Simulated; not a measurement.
# Si3BiO6, a composed functional: a self-consistent calculation at fixed positions

Program: an electronic-structure code (development build), plane waves with its own PAW datasets. The cell is a known structure type with other elements put in, at an estimated volume. It was generated, and needn't be a real material.

## Input

Lengths are in Å, energies in eV and positions fractional. Keys for the starting density, mixing and convergence are left out.

```yaml
crystal:
  lattice:
    - [3.831345, 2.688295, 0.0]
    - [3.831345, -2.688295, 0.0]
    - [1.886943, 0.0, -6.749166]
  atoms:
    - { symbol: Si, position: [0.709, 0.291, 0.5] }
    - { symbol: Si, position: [0.308, 0.196, 0.306] }
    - { symbol: Si, position: [0.804, 0.692, 0.694] }
    - { symbol: Bi, position: [0.0, 0.0, 0.0] }
    - { symbol: O, position: [0.395, 0.313, 0.451] }
    - { symbol: O, position: [0.687, 0.605, 0.549] }
    - { symbol: O, position: [0.498, 0.086, 0.124] }
    - { symbol: O, position: [0.914, 0.502, 0.876] }
    - { symbol: O, position: [0.793, 0.023, 0.684] }
    - { symbol: O, position: [0.977, 0.207, 0.316] }
kpoints:
  mp_grid: { grid: [4, 4, 3], shift: [0.5, 0.5, 0.5] }
magnetization:
  spin_polarized: false
scf:
  occupations: { method: fermi_dirac }
  lower_state_search: "off"
hamiltonian:
  pseudopotentials: { kind: paw }
  xc: { exchange: slater, correlation: vwn5 }
basis:
  ecutwfc: 420
```

## Result

- Free energy: -17243.2402 eV per cell, -1724.3240 eV per atom (its zero depends on the PAW datasets)
- Energy extrapolated to zero smearing: -17243.1759 eV per cell
- Valence electrons: 63
- k-points at the start of the run: 16
- Spin: not polarised

Electrons near each atom are the smooth valence density's integral over a sphere (radii in Å: Si 1.40, Bi 1.40, O 0.95). The spheres may overlap, only waves up to 11 Å⁻¹ are summed, and the values aren't ionic charges.

| Atom | Electrons |
|---|---|
| Si 1 | 8.27 |
| Si 2 | 8.46 |
| Si 3 | 8.46 |
| Bi 4 | 12.74 |
| O 5 | 6.14 |
| O 6 | 6.14 |
| O 7 | 5.87 |
| O 8 | 5.87 |
| O 9 | 6.05 |
| O 10 | 6.05 |

Long-wave Fourier components of the smooth valence density, as its integral over the cell times exp(-iG·r), in electrons:

| h k l | d, Å | Re | Im |
|---|---|---|---|
| 0 0 1 | 6.749 | 0.78 | 0.00 |
| 0 1 0 | 4.346 | 9.75 | -11.8 |
| 1 0 0 | 4.346 | 9.75 | 11.8 |
| 0 1 1 | 3.950 | 1.92 | -1.42 |
| 1 0 1 | 3.950 | 1.92 | 1.42 |
| 1 1 0 | 3.690 | 0.71 | 0.00 |
| 1 1 1 | 3.682 | 2.08 | 0.00 |
| 0 1 -1 | 3.416 | 21.5 | 7.71 |
| 1 0 -1 | 3.416 | 21.5 | -7.71 |
| 0 0 2 | 3.375 | 9.35 | 0.00 |
| 1 1 -1 | 2.923 | 4.17 | 0.00 |
| 1 1 2 | 2.911 | 11.0 | 0.00 |
| 0 1 2 | 2.897 | 4.65 | -7.85 |
| 1 0 2 | 2.897 | 4.65 | 7.85 |

This state isn't known to be the ground state.
